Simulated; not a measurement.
# Si4Re2, PBE: a self-consistent calculation at fixed positions

Program: an electronic-structure code (development build), plane waves with its own PAW datasets. The cell is strained, with displaced atoms. It was generated, and needn't be a real material.

## Input

Lengths are in Å, energies in eV and positions fractional. Keys for the starting density, mixing and convergence are left out.

```yaml
crystal:
  lattice:
    - [0.009921, 3.288904, 0.054231]
    - [6.343302, 0.019742, 0.01229]
    - [1.583245, 1.583177, -3.92766]
  atoms:
    - { symbol: Si, position: [0.37253, 0.177486, 0.287471] }
    - { symbol: Si, position: [0.395777, 0.679397, 0.282511] }
    - { symbol: Si, position: [0.605695, 0.332362, 0.73581] }
    - { symbol: Si, position: [0.713434, 0.838832, 0.655481] }
    - { symbol: Re, position: [0.974829, 0.981233, 0.046658] }
    - { symbol: Re, position: [0.013789, 0.506857, 0.990807] }
kpoints:
  mp_grid: { grid: [6, 3, 5], shift: [0.5, 0.0, 0.5] }
magnetization:
  spin_polarized: false
scf:
  occupations: { method: fermi_dirac }
  lower_state_search: "off"
hamiltonian:
  pseudopotentials: { kind: paw }
  xc: pbe
basis:
  ecutwfc: 420
```

## Result

- Free energy: -24278.8225 eV per cell, -4046.4704 eV per atom (its zero depends on the PAW datasets)
- Energy extrapolated to zero smearing: -24278.7659 eV per cell
- Valence electrons: 46
- k-points at the start of the run: 45
- Spin: not polarised

Electrons near each atom are the smooth valence density's integral over a sphere (radii in Å: Si 1.40, Re 1.40). The spheres may overlap, only waves up to 11 Å⁻¹ are summed, and the values aren't ionic charges.

| Atom | Electrons |
|---|---|
| Si 1 | 3.93 |
| Si 2 | 3.95 |
| Si 3 | 3.89 |
| Si 4 | 3.82 |
| Re 5 | 14.06 |
| Re 6 | 14.00 |

Long-wave Fourier components of the smooth valence density, as the integral over the cell of the density times exp(-iG·r), in electrons:

| h k l | d, Å | Re | Im |
|---|---|---|---|
| 0 1 0 | 5.895 | 0.05 | 2.01 |
| 0 1 1 | 4.048 | -0.34 | -2.94 |
| 0 0 1 | 3.956 | 18.4 | -2.72 |
| 1 0 0 | 3.072 | 14.0 | 0.95 |
| 1 0 1 | 3.001 | 14.1 | -1.16 |
| 0 2 0 | 2.948 | 13.7 | 1.45 |
| 0 2 1 | 2.940 | 13.6 | -0.57 |
| 1 -1 0 | 2.878 | 0.69 | 0.44 |
| 1 1 1 | 2.861 | -0.27 | 0.46 |
| 0 1 -1 | 2.836 | -1.06 | 3.68 |
| 1 1 0 | 2.593 | -0.30 | 3.25 |
| 1 -1 1 | 2.520 | -0.18 | -1.80 |
| 1 2 1 | 2.289 | 12.7 | -0.27 |
| 1 -2 0 | 2.276 | 12.5 | -0.51 |

This state isn't known to be the ground state.
